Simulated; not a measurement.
# CsClO3, a composed functional: a self-consistent calculation at fixed positions

Program: an electronic-structure code (development build), plane waves with its own PAW datasets. The cell is strained, with displaced atoms. It was generated, and needn't be a real material.

## Input

Lengths are in Å, energies in eV and positions fractional. Keys for the starting density, mixing and convergence are left out.

```yaml
crystal:
  lattice:
    - [3.227257, 1.95999, 2.801927]
    - [-3.167036, 1.870789, 2.791746]
    - [-0.04714, -3.666448, 2.686075]
  atoms:
    - { symbol: Cs, position: [0.989583, 0.979316, 0.001006] }
    - { symbol: Cl, position: [0.475522, 0.443751, 0.462166] }
    - { symbol: O, position: [0.520726, 0.167008, 0.519257] }
    - { symbol: O, position: [0.511521, 0.493022, 0.180358] }
    - { symbol: O, position: [0.124732, 0.502254, 0.579025] }
kpoints:
  mp_grid: { grid: [2, 2, 2], shift: [0, 0, 0] }
magnetization:
  spin_polarized: false
scf:
  occupations: { method: gaussian, width: 0.0203 }
hamiltonian:
  pseudopotentials: { kind: paw }
  xc: { preset: r2scan0, exx: 0.319 }
basis:
  ecutwfc: 500
```

## Result

The hybrid ran on the mesh above. Its free energy and density were then corrected to a 4×4×4 mesh, by adding the change that an r2SCAN run showed between the two meshes.

- Free energy: -8466.9885 eV per cell, -1693.3977 eV per atom (its zero depends on the PAW datasets)
- Valence electrons: 34
- k-points at the start of the run: 8
- Spin: not polarised

Electrons near each atom are the smooth valence density's integral over a sphere (radii in Å: Cs 1.40, Cl 1.28, O 0.95). The spheres may overlap, only waves up to 11 Å⁻¹ are summed, and the values aren't ionic charges.

| Atom | Electrons |
|---|---|
| Cs 1 | 6.68 |
| Cl 2 | 10.29 |
| O 3 | 6.31 |
| O 4 | 6.29 |
| O 5 | 5.65 |

Long-wave Fourier components of the smooth valence density, as the integral over the cell of the density times exp(-iG·r), in electrons:

| h k l | d, Å | Re | Im |
|---|---|---|---|
| 1 0 0 | 4.694 | -6.06 | -3.14 |
| 0 1 0 | 4.607 | -7.31 | -5.67 |
| 0 0 1 | 4.542 | -7.14 | -2.64 |
| 1 1 0 | 3.388 | 6.44 | 10.2 |
| 0 1 1 | 3.296 | 6.63 | 8.45 |
| 1 0 1 | 3.275 | 8.31 | 9.17 |
| 1 0 -1 | 3.253 | 4.73 | -2.82 |
| 1 -1 0 | 3.196 | 5.12 | -1.82 |
| 0 1 -1 | 3.176 | 6.22 | 2.44 |
| 1 1 1 | 2.758 | 4.33 | -13.2 |
| 1 1 -1 | 2.675 | 7.53 | -1.31 |
| 1 -1 -1 | 2.640 | 8.08 | 6.84 |
| 1 -1 1 | 2.588 | 4.85 | -4.89 |
| 2 0 0 | 2.347 | 10.7 | -4.60 |

This state isn't known to be the ground state.
